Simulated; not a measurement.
# Zr3Ge, PBE: a self-consistent calculation at fixed positions

Program: an electronic-structure code (development build), plane waves with its own PAW datasets. The cell is a known structure type with other elements put in, at an estimated volume. It was generated, and needn't be a real material.

## Input

Lengths are in Å, energies in eV and positions fractional. Keys for the starting density, mixing and convergence are left out.

```yaml
crystal:
  lattice:
    - [4.313916, 0.0, 0.0]
    - [0.0, 4.313916, 0.0]
    - [0.0, 0.0, 4.313916]
  atoms:
    - { symbol: Zr, position: [0.0, 0.5, 0.5] }
    - { symbol: Zr, position: [0.5, 0.0, 0.5] }
    - { symbol: Zr, position: [0.5, 0.5, 0.0] }
    - { symbol: Ge, position: [0.0, 0.0, 0.0] }
kpoints:
  mp_grid: { grid: [4, 4, 4], shift: [0.5, 0.5, 0.5] }
magnetization:
  spin_polarized: false
scf:
  occupations: { method: cold, width: 0.0802 }
  lower_state_search: "off"
hamiltonian:
  pseudopotentials: { kind: paw }
  xc: pbe
basis:
  ecutwfc: 420
```

## Result

- Free energy: -16847.9443 eV per cell, -4211.9861 eV per atom (its zero depends on the PAW datasets)
- Energy extrapolated to zero smearing: -16847.9429 eV per cell
- Valence electrons: 50
- k-points at the start of the run: 4
- Spin: not polarised

Electrons near each atom are the smooth valence density's integral over a sphere (radii in Å: Zr 1.40, Ge 1.40). The spheres may overlap, only waves up to 11 Å⁻¹ are summed, and the values aren't ionic charges.

| Atom | Electrons |
|---|---|
| Zr 1 | 10.19 |
| Zr 2 | 10.19 |
| Zr 3 | 10.19 |
| Ge 4 | 13.09 |

Long-wave Fourier components of the smooth valence density, as its integral over the cell times exp(-iG·r), in electrons:

| h k l | d, Å | Re | Im |
|---|---|---|---|
| 0 0 1 | 4.314 | 3.10 | 0.00 |
| 0 1 0 | 4.314 | 3.10 | 0.00 |
| 1 0 0 | 4.314 | 3.10 | 0.00 |
| 0 1 1 | 3.050 | 3.84 | 0.00 |
| 0 1 -1 | 3.050 | 3.84 | 0.00 |
| 1 0 1 | 3.050 | 3.84 | 0.00 |
| 1 0 -1 | 3.050 | 3.84 | 0.00 |
| 1 1 0 | 3.050 | 3.84 | 0.00 |
| 1 -1 0 | 3.050 | 3.84 | 0.00 |
| 1 1 1 | 2.491 | 22.4 | 0.00 |
| 1 1 -1 | 2.491 | 22.4 | 0.00 |
| 1 -1 1 | 2.491 | 22.4 | 0.00 |
| 1 -1 -1 | 2.491 | 22.4 | 0.00 |
| 0 0 2 | 2.157 | 18.6 | 0.00 |

This state isn't known to be the ground state.
